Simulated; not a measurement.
# Li4Ga4S8, r2SCAN: a self-consistent calculation at fixed positions

Program: an electronic-structure code (development build), plane waves with its own PAW datasets. The cell is strained, with displaced atoms. It was generated, and needn't be a real material.

## Input

Lengths are in Å, energies in eV and positions fractional. Keys for the starting density, mixing and convergence are left out.

```yaml
crystal:
  lattice:
    - [6.376775, -0.060648, -0.078913]
    - [-0.073236, 7.947678, 0.024366]
    - [-0.075511, 0.019308, 6.205312]
  atoms:
    - { symbol: Li, position: [0.398826, 0.142612, 0.137564] }
    - { symbol: Li, position: [0.607267, 0.870906, 0.639833] }
    - { symbol: Li, position: [0.074878, 0.641799, 0.64141] }
    - { symbol: Li, position: [0.899219, 0.315182, 0.110341] }
    - { symbol: Ga, position: [0.079611, 0.159693, 0.645293] }
    - { symbol: Ga, position: [0.911514, 0.879597, 0.104845] }
    - { symbol: Ga, position: [0.429606, 0.619629, 0.093454] }
    - { symbol: Ga, position: [0.578862, 0.37568, 0.620519] }
    - { symbol: S, position: [0.099061, 0.625581, 0.996775] }
    - { symbol: S, position: [0.911296, 0.370513, 0.487675] }
    - { symbol: S, position: [0.432318, 0.161835, 0.49785] }
    - { symbol: S, position: [0.597529, 0.863423, 0.012496] }
    - { symbol: S, position: [0.074563, 0.131658, 0.967973] }
    - { symbol: S, position: [0.928797, 0.877001, 0.482168] }
    - { symbol: S, position: [0.43559, 0.608051, 0.466802] }
    - { symbol: S, position: [0.579282, 0.381258, 0.010887] }
kpoints:
  mp_grid: { grid: [3, 3, 3], shift: [0.5, 0.5, 0.0] }
magnetization:
  spin_polarized: false
scf:
  occupations: { method: fermi_dirac }
  lower_state_search: "off"
hamiltonian:
  pseudopotentials: { kind: paw }
  xc: r2scan
basis:
  ecutwfc: 500
```

## Result

- Free energy: -23244.4497 eV per cell, -1452.7781 eV per atom (its zero depends on the PAW datasets)
- Energy extrapolated to zero smearing: -23244.4497 eV per cell
- Valence electrons: 112
- k-points at the start of the run: 14
- Spin: not polarised

Electrons near each atom are the smooth valence density's integral over a sphere (radii in Å: Li 1.40, Ga 1.40, S 1.32). The spheres may overlap, only waves up to 11 Å⁻¹ are summed, and the values aren't ionic charges.

| Atom | Electrons |
|---|---|
| Li 1 | 3.05 |
| Li 2 | 2.88 |
| Li 3 | 3.02 |
| Li 4 | 3.33 |
| Ga 5 | 12.42 |
| Ga 6 | 12.29 |
| Ga 7 | 12.47 |
| Ga 8 | 12.49 |
| S 9 | 5.45 |
| S 10 | 5.46 |
| S 11 | 5.55 |
| S 12 | 5.59 |
| S 13 | 5.68 |
| S 14 | 5.36 |
| S 15 | 5.43 |
| S 16 | 5.49 |

Long-wave Fourier components of the smooth valence density, as the integral over the cell of the density times exp(-iG·r), in electrons:

| h k l | d, Å | Re | Im |
|---|---|---|---|
| 0 1 0 | 7.947 | -3.23 | -3.69 |
| 1 0 0 | 6.375 | -0.75 | 2.41 |
| 0 0 1 | 6.204 | 3.49 | 2.27 |
| 1 -1 0 | 5.018 | 25.4 | 3.28 |
| 1 1 0 | 4.928 | 21.7 | 1.04 |
| 0 1 1 | 4.904 | 19.3 | 19.4 |
| 0 1 -1 | 4.876 | -15.0 | 20.1 |
| 1 0 -1 | 4.501 | -1.22 | -3.27 |
| 1 0 1 | 4.393 | 2.38 | 2.08 |
| 0 2 0 | 3.973 | -7.11 | 0.95 |
| 1 -1 -1 | 3.946 | -2.71 | 9.97 |
| 1 1 -1 | 3.888 | -5.98 | 7.02 |
| 1 -1 1 | 3.858 | 7.94 | 10.9 |
| 1 1 1 | 3.830 | 11.2 | 5.10 |

This state isn't known to be the ground state.
